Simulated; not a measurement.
# Cu2Ce2Sn2, PBE +U: a self-consistent calculation at fixed positions

Program: an electronic-structure code (development build), plane waves with its own PAW datasets. The cell matches entry 1528232 of the Crystallography Open Database, at 1.040 times its volume per atom.

## Input

Lengths are in Å, energies in eV and positions fractional. Keys for the starting density, mixing and convergence are left out.

```yaml
crystal:
  lattice:
    - [4.64385501, 0.0, 0.0]
    - [-2.3219275, 4.02169192, 0.0]
    - [0.0, 0.0, 7.96943478]
  atoms:
    - { symbol: Cu, position: [0.3333, 0.6667, 0.25] }
    - { symbol: Cu, position: [0.6666, 0.3333, 0.75] }
    - { symbol: Ce, position: [0.0, 0.0, 0.0] }
    - { symbol: Ce, position: [0.0, 0.0, 0.5] }
    - { symbol: Sn, position: [0.3333, 0.6667, 0.75] }
    - { symbol: Sn, position: [0.6666, 0.3333, 0.25] }
kpoints:
  mp_grid: { grid: [5, 5, 3], shift: [0.0, 0.0, 0.5] }
magnetization:
  spin_polarized: true
scf:
  occupations: { method: fermi_dirac }
hamiltonian:
  pseudopotentials: { kind: paw }
  xc: pbe
  hubbard:
    projectors: all-electron-ortho-atomic
    sites: [{ species: Cu, l: d, u: 7.35, j: 0.87 }]
basis:
  ecutwfc: 420
```

## Result

- Free energy: -38451.6644 eV per cell, -6408.6107 eV per atom (its zero depends on the PAW datasets)
- Energy extrapolated to zero smearing: -38451.4425 eV per cell
- Valence electrons: 90
- k-points at the start of the run: 18
- Spin: collinear
- Total spin moment of the cell: about 1.8 μB

Electrons near each atom are the smooth valence density's integral over a sphere (radii in Å: Cu 1.40, Ce 1.40, Sn 1.40). The spheres may overlap, only waves up to 11 Å⁻¹ are summed, and the values aren't ionic charges. The spin moments are the program's own, from other spheres that don't overlap.

| Atom | Electrons | Spin moment, μB |
|---|---|---|
| Cu 1 | 18.51 | 0.00 |
| Cu 2 | 18.51 | 0.00 |
| Ce 3 | 9.21 | 0.86 |
| Ce 4 | 9.21 | 0.86 |
| Sn 5 | 12.40 | -0.02 |
| Sn 6 | 12.40 | -0.02 |

Long-wave Fourier components of the smooth valence density, as its integral over the cell times exp(-iG·r), in electrons:

| h k l | d, Å | Re | Im |
|---|---|---|---|
| 1 -1 0 | 4.022 | -13.0 | -0.01 |
| 1 0 0 | 4.022 | -13.0 | -0.01 |
| 0 1 0 | 4.022 | -13.0 | 0.00 |
| 0 0 2 | 3.985 | -39.2 | 0.00 |
| 1 -1 1 | 3.590 | 10.9 | 0.00 |
| 1 -1 -1 | 3.590 | -10.9 | 0.00 |
| 1 0 1 | 3.590 | -10.9 | 0.00 |
| 1 0 -1 | 3.590 | 10.9 | 0.00 |
| 0 1 1 | 3.590 | 10.9 | 0.00 |
| 0 1 -1 | 3.590 | -10.9 | 0.00 |
| 1 0 2 | 2.831 | 30.1 | 0.01 |
| 1 0 -2 | 2.831 | 30.1 | 0.01 |
| 1 -1 2 | 2.831 | 30.1 | 0.01 |
| 1 -1 -2 | 2.831 | 30.1 | 0.01 |

This state isn't known to be the ground state. An open f shell has many self-consistent states, and a run often ends in a higher one.
